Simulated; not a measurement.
# F6Rb2Th, r2SCAN with spin-orbit coupling: a self-consistent calculation at fixed positions

Program: an electronic-structure code (development build), plane waves with its own PAW datasets. The cell matches entry 2310863 of the Crystallography Open Database, at 1.020 times its volume per atom.

## Input

Lengths are in Å, energies in eV and positions fractional. Keys for the starting density, mixing and convergence are left out.

```yaml
crystal:
  lattice:
    - [3.448162, 5.972388, 0.0]
    - [-3.448162, 5.972388, 0.0]
    - [0.0, 0.0, 3.855901]
  atoms:
    - { symbol: F, position: [0.22, 0.78, 0.5] }
    - { symbol: F, position: [0.78, 0.0, 0.5] }
    - { symbol: F, position: [0.0, 0.22, 0.5] }
    - { symbol: Rb, position: [0.3333, 0.3334, 0.5] }
    - { symbol: Rb, position: [0.6667, 0.6666, 0.5] }
    - { symbol: F, position: [0.64, 0.36, 0.0] }
    - { symbol: F, position: [0.36, 0.0, 0.0] }
    - { symbol: F, position: [0.0, 0.64, 0.0] }
    - { symbol: Th, position: [0.0, 0.0, 0.0] }
kpoints:
  mp_grid: { grid: [3, 3, 5], shift: [0.0, 0.0, 0.0] }
magnetization:
  noncollinear: true
  spin_orbit: true
scf:
  occupations: { method: fermi_dirac }
hamiltonian:
  pseudopotentials: { kind: paw_fr }
  xc: r2scan
basis:
  ecutwfc: 500
```

## Result

- Free energy: -24636.5894 eV per cell, -2737.3988 eV per atom (its zero depends on the PAW datasets)
- Energy extrapolated to zero smearing: -24636.5894 eV per cell
- Valence electrons: 72
- k-points at the start of the run: 12
- Spin: spinor wavefunctions, with every site's spin moment under 0.01 μB

Electrons near each atom are the smooth valence density's integral over a sphere (radii in Å: F 0.96, Rb 1.40, Th 1.40). The spheres may overlap, only waves up to 11 Å⁻¹ are summed, and the values aren't ionic charges.

| Atom | Electrons |
|---|---|
| F 1 | 6.75 |
| F 2 | 6.75 |
| F 3 | 6.75 |
| Rb 4 | 7.48 |
| Rb 5 | 7.48 |
| F 6 | 6.71 |
| F 7 | 6.71 |
| F 8 | 6.71 |
| Th 9 | 8.27 |

Long-wave Fourier components of the smooth valence density, as its integral over the cell times exp(-iG·r), in electrons:

| h k l | d, Å | Re | Im |
|---|---|---|---|
| 0 1 0 | 5.972 | 8.57 | 0.00 |
| 1 1 0 | 5.972 | 8.58 | 0.00 |
| 1 0 0 | 5.972 | 8.58 | 0.00 |
| 0 0 1 | 3.856 | -5.29 | 0.00 |
| 1 2 0 | 3.448 | 2.72 | -5.69 |
| 1 -1 0 | 3.448 | 2.72 | -5.69 |
| 2 1 0 | 3.448 | 2.72 | 5.69 |
| 0 1 1 | 3.239 | -0.54 | 0.00 |
| 0 1 -1 | 3.239 | -0.54 | 0.00 |
| 1 1 1 | 3.239 | -0.55 | 0.00 |
| 1 1 -1 | 3.239 | -0.55 | 0.00 |
| 1 0 1 | 3.239 | -0.55 | 0.00 |
| 1 0 -1 | 3.239 | -0.55 | 0.00 |
| 0 2 0 | 2.986 | -1.64 | 0.00 |

This state isn't known to be the ground state.
